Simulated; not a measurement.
# Zn6Ag3Au3, a composed functional: a self-consistent calculation at fixed positions

Program: an electronic-structure code (development build), plane waves with its own PAW datasets. The cell is a slab in vacuum. It was generated, and needn't be a real material.

## Input

Lengths are in Å, energies in eV and positions fractional. Keys for the starting density, mixing and convergence are left out.

```yaml
crystal:
  lattice:
    - [4.276787, 0.0, 0.0]
    - [-2.240716, 3.751997, 0.0]
    - [0.0, 0.0, 26.55252611]
  atoms:
    - { symbol: Zn, position: [0.484488, 0.562104, 0.42149452] }
    - { symbol: Zn, position: [0.121787, 0.85285, 0.55354767] }
    - { symbol: Zn, position: [0.950643, 0.304515, 0.6798798] }
    - { symbol: Zn, position: [0.180733, 0.894306, 0.35246964] }
    - { symbol: Zn, position: [0.744908, 0.161042, 0.47703551] }
    - { symbol: Zn, position: [0.507931, 0.616808, 0.61997241] }
    - { symbol: Ag, position: [0.809721, 0.214706, 0.38244848] }
    - { symbol: Ag, position: [0.434364, 0.617314, 0.50669837] }
    - { symbol: Ag, position: [0.182079, 0.897147, 0.64341761] }
    - { symbol: Au, position: [0.413692, 0.582866, 0.3201202] }
    - { symbol: Au, position: [0.219899, 0.929174, 0.4547579] }
    - { symbol: Au, position: [0.838162, 0.248125, 0.57753202] }
kpoints:
  mp_grid: { grid: [5, 5, 1], shift: [0.5, 0.0, 0.0] }
magnetization:
  spin_polarized: false
scf:
  occupations: { method: cold, width: 0.2038 }
  lower_state_search: "off"
hamiltonian:
  pseudopotentials: { kind: paw }
  xc:
    exchange: { pbe: { weight: 1.0, kappa: 1.109, mu: 0.161 } }
    correlation: pbe
efield:
  axis: 3
  dipole_correction: true
basis:
  ecutwfc: 420
```

## Result

- Free energy: -81576.9670 eV per cell, -6798.0806 eV per atom (its zero depends on the PAW datasets)
- Energy extrapolated to zero smearing: -81576.9641 eV per cell
- Valence electrons: 186
- k-points at the start of the run: 13
- Spin: not polarised

Electrons near each atom are the smooth valence density's integral over a sphere (radii in Å: Zn 1.40, Ag 1.40, Au 1.40). The spheres may overlap, only waves up to 11 Å⁻¹ are summed, and the values aren't ionic charges.

| Atom | Electrons |
|---|---|
| Zn 1 | 11.75 |
| Zn 2 | 11.78 |
| Zn 3 | 11.17 |
| Zn 4 | 11.67 |
| Zn 5 | 12.61 |
| Zn 6 | 11.51 |
| Ag 7 | 18.31 |
| Ag 8 | 18.65 |
| Ag 9 | 18.37 |
| Au 10 | 17.89 |
| Au 11 | 18.50 |
| Au 12 | 18.09 |

Long-wave Fourier components of the smooth valence density, as its integral over the cell times exp(-iG·r), in electrons:

| h k l | d, Å | Re | Im |
|---|---|---|---|
| 0 0 1 | 26.552 | -142 | -4.66 |
| 0 0 2 | 13.276 | 47.0 | 4.09 |
| 0 0 3 | 8.851 | 24.4 | -0.28 |
| 0 0 4 | 6.638 | -32.7 | -0.20 |
| 0 0 5 | 5.311 | 0.49 | -4.97 |
| 0 0 6 | 4.425 | 24.0 | 10.8 |
| 0 0 7 | 3.793 | -18.2 | -11.6 |
| 1 -1 0 | 3.759 | -19.2 | 17.3 |
| 0 1 0 | 3.752 | 3.93 | 9.74 |
| 1 -1 1 | 3.722 | 23.3 | -17.2 |
| 1 -1 -1 | 3.722 | 8.41 | -4.88 |
| 0 1 1 | 3.715 | -2.57 | -2.24 |
| 0 1 -1 | 3.715 | -10.3 | -13.2 |
| 1 0 0 | 3.672 | -3.29 | -17.5 |

This state isn't known to be the ground state.
